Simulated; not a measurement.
# Ni2OsTiSb2, PBEsol: a self-consistent calculation at fixed positions

Program: an electronic-structure code (development build), plane waves with its own PAW datasets. The cell is a crystal's, with a point defect. It was generated, and needn't be a real material.

## Input

Lengths are in Å, energies in eV and positions fractional. Keys for the starting density, mixing and convergence are left out.

```yaml
crystal:
  lattice:
    - [-2.90147, 0.02049, 3.019975]
    - [2.939766, 0.072084, 3.058271]
    - [0.051594, 5.665896, 0.092574]
  atoms:
    - { symbol: Ni, position: [0.031896, 0.972165, 0.01479] }
    - { symbol: Ni, position: [0.49202, 0.485805, 0.520554] }
    - { symbol: Os, position: [0.007413, 0.540644, 0.224563] }
    - { symbol: Ti, position: [0.502269, 0.966276, 0.777894] }
    - { symbol: Sb, position: [0.95619, 0.495788, 0.752879] }
    - { symbol: Sb, position: [0.534239, 0.005892, 0.226957] }
kpoints:
  mp_grid: { grid: [4, 4, 3], shift: [0.0, 0.0, 0.0] }
magnetization:
  spin_polarized: false
scf:
  occupations: { method: fermi_dirac }
  lower_state_search: "off"
hamiltonian:
  pseudopotentials: { kind: paw }
  xc: pbesol
basis:
  ecutwfc: 420
```

## Result

- Free energy: -38149.5291 eV per cell, -6358.2548 eV per atom (its zero depends on the PAW datasets)
- Energy extrapolated to zero smearing: -38149.4151 eV per cell
- Valence electrons: 94
- k-points at the start of the run: 26
- Spin: not polarised

Electrons near each atom are the smooth valence density's integral over a sphere (radii in Å: Ni 1.38, Os 1.40, Ti 1.40, Sb 1.40). The spheres may overlap, only waves up to 11 Å⁻¹ are summed, and the values aren't ionic charges.

| Atom | Electrons |
|---|---|
| Ni 1 | 18.65 |
| Ni 2 | 18.02 |
| Os 3 | 14.99 |
| Ti 4 | 11.13 |
| Sb 5 | 13.44 |
| Sb 6 | 13.42 |

Long-wave Fourier components of the smooth valence density, as its integral over the cell times exp(-iG·r), in electrons:

| h k l | d, Å | Re | Im |
|---|---|---|---|
| 0 0 1 | 5.663 | 6.04 | -2.59 |
| 0 1 0 | 4.237 | -2.84 | 5.55 |
| 1 0 0 | 4.184 | 2.31 | 1.13 |
| 0 1 1 | 3.450 | 30.8 | -0.71 |
| 1 0 1 | 3.380 | 25.9 | -4.14 |
| 1 0 -1 | 3.351 | 28.5 | 0.44 |
| 0 1 -1 | 3.337 | 27.9 | 9.45 |
| 1 1 0 | 3.038 | -5.94 | 2.44 |
| 1 -1 0 | 2.920 | -6.53 | -6.35 |
| 0 0 2 | 2.832 | -5.27 | -8.29 |
| 1 1 1 | 2.713 | 4.31 | -0.01 |
| 1 1 -1 | 2.643 | -11.1 | -3.26 |
| 1 -1 -1 | 2.614 | -4.30 | -5.87 |
| 1 -1 1 | 2.577 | -4.52 | -2.10 |

This state isn't known to be the ground state.
